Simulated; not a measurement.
# Ag4Sc, LDA: a self-consistent calculation at fixed positions

Program: an electronic-structure code (development build), plane waves with its own PAW datasets. The cell matches entry 2105374 of the Crystallography Open Database, at 0.981 times its volume per atom.

## Input

Lengths are in Å, energies in eV and positions fractional. Keys for the starting density, mixing and convergence are left out.

```yaml
crystal:
  lattice:
    - [0.0, 0.0, 4.043198]
    - [3.266478, -3.266478, 2.021599]
    - [3.266478, 3.266478, -2.021599]
  atoms:
    - { symbol: Ag, position: [0.4, 0.8, 0.6] }
    - { symbol: Ag, position: [0.2, 0.4, 0.8] }
    - { symbol: Ag, position: [0.6, 0.2, 0.4] }
    - { symbol: Ag, position: [0.8, 0.6, 0.2] }
    - { symbol: Sc, position: [0.0, 0.0, 0.0] }
kpoints:
  mp_grid: { grid: [5, 4, 4], shift: [0.5, 0.0, 0.0] }
magnetization:
  spin_polarized: false
scf:
  occupations: { method: methfessel_paxton, width: 0.1155 }
  lower_state_search: "off"
hamiltonian:
  pseudopotentials: { kind: paw }
  xc: lda
basis:
  ecutwfc: 420
```

## Result

- Free energy: -31922.8507 eV per cell, -6384.5701 eV per atom (its zero depends on the PAW datasets)
- Energy extrapolated to zero smearing: -31922.8505 eV per cell
- Valence electrons: 87
- k-points at the start of the run: 42
- Spin: not polarised

Electrons near each atom are the smooth valence density's integral over a sphere (radii in Å: Ag 1.40, Sc 1.40). The spheres may overlap, only waves up to 11 Å⁻¹ are summed, and the values aren't ionic charges.

| Atom | Electrons |
|---|---|
| Ag 1 | 18.18 |
| Ag 2 | 18.18 |
| Ag 3 | 18.18 |
| Ag 4 | 18.18 |
| Sc 5 | 9.57 |

Long-wave Fourier components of the smooth valence density, as its integral over the cell times exp(-iG·r), in electrons:

| h k l | d, Å | Re | Im |
|---|---|---|---|
| 0 0 1 | 4.620 | -7.42 | 0.00 |
| 0 1 0 | 4.620 | -7.41 | 0.00 |
| 1 0 0 | 3.438 | -6.83 | 0.00 |
| 1 0 -1 | 3.438 | -6.84 | 0.00 |
| 1 1 0 | 3.438 | -6.84 | 0.00 |
| 1 1 -1 | 3.438 | -6.83 | 0.00 |
| 0 1 1 | 3.267 | -6.67 | 0.00 |
| 0 1 -1 | 3.267 | -6.67 | 0.00 |
| 1 0 1 | 2.368 | 45.7 | 0.00 |
| 1 0 -2 | 2.368 | -5.17 | 0.00 |
| 1 1 1 | 2.368 | -5.17 | 0.00 |
| 1 1 -2 | 2.368 | 45.7 | 0.00 |
| 1 2 0 | 2.368 | 45.7 | 0.00 |
| 1 2 -1 | 2.368 | -5.17 | 0.00 |

This state isn't known to be the ground state.
